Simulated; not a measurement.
# Hg2P2O8Li2, PBE: a self-consistent calculation at fixed positions

Program: an electronic-structure code (development build), plane waves with its own PAW datasets. The cell is strained, with displaced atoms. It was generated, and needn't be a real material.

## Input

Lengths are in Å, energies in eV and positions fractional. Keys for the starting density, mixing and convergence are left out.

```yaml
crystal:
  lattice:
    - [4.692006, 0.026045, 0.030442]
    - [0.026045, 4.622747, 0.058141]
    - [0.053345, 0.101882, 8.041738]
  atoms:
    - { symbol: Hg, position: [0.506441, 0.998482, 0.160317] }
    - { symbol: Hg, position: [0.044085, 0.492166, 0.844122] }
    - { symbol: P, position: [0.001363, 0.495476, 0.257169] }
    - { symbol: P, position: [0.492127, 0.987469, 0.744366] }
    - { symbol: O, position: [0.171336, 0.324121, 0.142828] }
    - { symbol: O, position: [0.322862, 0.833056, 0.868626] }
    - { symbol: O, position: [0.8039, 0.704633, 0.136129] }
    - { symbol: O, position: [0.657337, 0.191946, 0.856238] }
    - { symbol: O, position: [0.183932, 0.713685, 0.364781] }
    - { symbol: O, position: [0.69507, 0.802035, 0.628716] }
    - { symbol: O, position: [0.821451, 0.287273, 0.380082] }
    - { symbol: O, position: [0.291975, 0.21268, 0.628982] }
    - { symbol: Li, position: [0.479619, 0.469135, 0.510644] }
    - { symbol: Li, position: [0.005771, 0.001219, 0.492802] }
kpoints:
  mp_grid: { grid: [4, 4, 3], shift: [0.0, 0.5, 0.5] }
magnetization:
  spin_polarized: false
scf:
  occupations: { method: fermi_dirac }
  lower_state_search: "off"
hamiltonian:
  pseudopotentials: { kind: paw }
  xc: pbe
basis:
  ecutwfc: 420
```

## Result

- Free energy: -34090.3703 eV per cell, -2435.0264 eV per atom (its zero depends on the PAW datasets)
- Energy extrapolated to zero smearing: -34090.3703 eV per cell
- Valence electrons: 104
- k-points at the start of the run: 24
- Spin: not polarised

Electrons near each atom are the smooth valence density's integral over a sphere (radii in Å: Hg 1.40, P 1.39, O 0.95, Li 1.40). The spheres may overlap, only waves up to 11 Å⁻¹ are summed, and the values aren't ionic charges.

| Atom | Electrons |
|---|---|
| Hg 1 | 18.59 |
| Hg 2 | 18.42 |
| P 3 | 9.14 |
| P 4 | 9.50 |
| O 5 | 5.97 |
| O 6 | 5.99 |
| O 7 | 5.83 |
| O 8 | 5.84 |
| O 9 | 5.81 |
| O 10 | 5.81 |
| O 11 | 5.82 |
| O 12 | 5.79 |
| Li 13 | 3.66 |
| Li 14 | 3.90 |

Long-wave Fourier components of the smooth valence density, as its integral over the cell times exp(-iG·r), in electrons:

| h k l | d, Å | Re | Im |
|---|---|---|---|
| 0 0 1 | 8.039 | 13.2 | -0.22 |
| 1 0 0 | 4.691 | -0.28 | -4.41 |
| 0 1 0 | 4.621 | 1.27 | -1.12 |
| 1 0 1 | 4.075 | 2.32 | 5.09 |
| 0 1 1 | 4.051 | 1.42 | -9.50 |
| 1 0 -1 | 4.029 | -5.46 | -8.88 |
| 0 0 2 | 4.020 | -17.1 | 0.33 |
| 0 1 -1 | 3.964 | -1.82 | 11.3 |
| 1 1 0 | 3.311 | -32.3 | 3.68 |
| 1 -1 0 | 3.275 | -29.8 | 5.49 |
| 1 1 1 | 3.091 | -20.4 | 0.88 |
| 1 0 2 | 3.072 | 5.22 | 23.4 |
| 0 1 2 | 3.071 | 0.49 | -20.6 |
| 1 -1 -1 | 3.042 | -16.5 | 0.73 |

This state isn't known to be the ground state.
